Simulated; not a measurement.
# Sr2Ga2H2Si2, r2SCAN: a self-consistent calculation at fixed positions

Program: an electronic-structure code (development build), plane waves with its own PAW datasets. The cell is a crystal's, with a point defect. It was generated, and needn't be a real material.

## Input

Lengths are in Å, energies in eV and positions fractional. Keys for the starting density, mixing and convergence are left out.

```yaml
crystal:
  lattice:
    - [5.886872, 3.334661, -0.063881]
    - [-2.063532, 3.510015, -0.174122]
    - [0.065839, -0.202143, 4.972383]
  atoms:
    - { symbol: Sr, position: [0.964775, 0.970609, 0.011009] }
    - { symbol: Sr, position: [0.512439, 0.484649, 0.967152] }
    - { symbol: Ga, position: [0.315318, 0.003602, 0.543612] }
    - { symbol: H, position: [0.803286, 0.510159, 0.560187] }
    - { symbol: H, position: [0.337045, 0.986632, 0.909822] }
    - { symbol: Ga, position: [0.847159, 0.522056, 0.873987] }
    - { symbol: Si, position: [0.178943, 0.51815, 0.411287] }
    - { symbol: Si, position: [0.669685, 0.00206, 0.431572] }
kpoints:
  mp_grid: { grid: [3, 5, 4], shift: [0.0, 0.0, 0.0] }
magnetization:
  spin_polarized: false
scf:
  occupations: { method: fermi_dirac, width: 0.0228 }
  lower_state_search: "off"
hamiltonian:
  pseudopotentials: { kind: paw }
  xc: r2scan
basis:
  ecutwfc: 500
```

## Result

- Free energy: -15993.6890 eV per cell, -1999.2111 eV per atom (its zero depends on the PAW datasets)
- Energy extrapolated to zero smearing: -15993.6872 eV per cell
- Valence electrons: 56
- k-points at the start of the run: 31
- Spin: not polarised

Electrons near each atom are the smooth valence density's integral over a sphere (radii in Å: Sr 1.40, Ga 1.40, H 0.66, Si 1.40). The spheres may overlap, only waves up to 11 Å⁻¹ are summed, and the values aren't ionic charges.

| Atom | Electrons |
|---|---|
| Sr 1 | 8.66 |
| Sr 2 | 8.28 |
| Ga 3 | 12.43 |
| H 4 | 0.62 |
| H 5 | 0.67 |
| Ga 6 | 13.05 |
| Si 7 | 3.34 |
| Si 8 | 3.13 |

Long-wave Fourier components of the smooth valence density, as the integral over the cell of the density times exp(-iG·r), in electrons:

| h k l | d, Å | Re | Im |
|---|---|---|---|
| 1 0 0 | 6.764 | 1.61 | 1.32 |
| 0 0 1 | 4.958 | 6.79 | 10.3 |
| 0 1 0 | 4.060 | 0.00 | 2.07 |
| 1 0 -1 | 4.036 | 11.4 | 14.6 |
| 1 0 1 | 3.963 | 4.16 | 16.8 |
| 1 -1 0 | 3.508 | 0.29 | -17.2 |
| 1 1 0 | 3.455 | -2.41 | -12.4 |
| 2 0 0 | 3.382 | -2.64 | 16.4 |
| 0 1 -1 | 3.280 | -14.0 | 6.72 |
| 0 1 1 | 3.019 | -14.7 | -3.54 |
| 1 -1 1 | 2.953 | 19.7 | -2.72 |
| 1 1 -1 | 2.950 | 0.07 | 8.02 |
| 2 0 -1 | 2.819 | 21.1 | 5.16 |
| 1 -1 -1 | 2.782 | 0.11 | 3.59 |

This state isn't known to be the ground state.
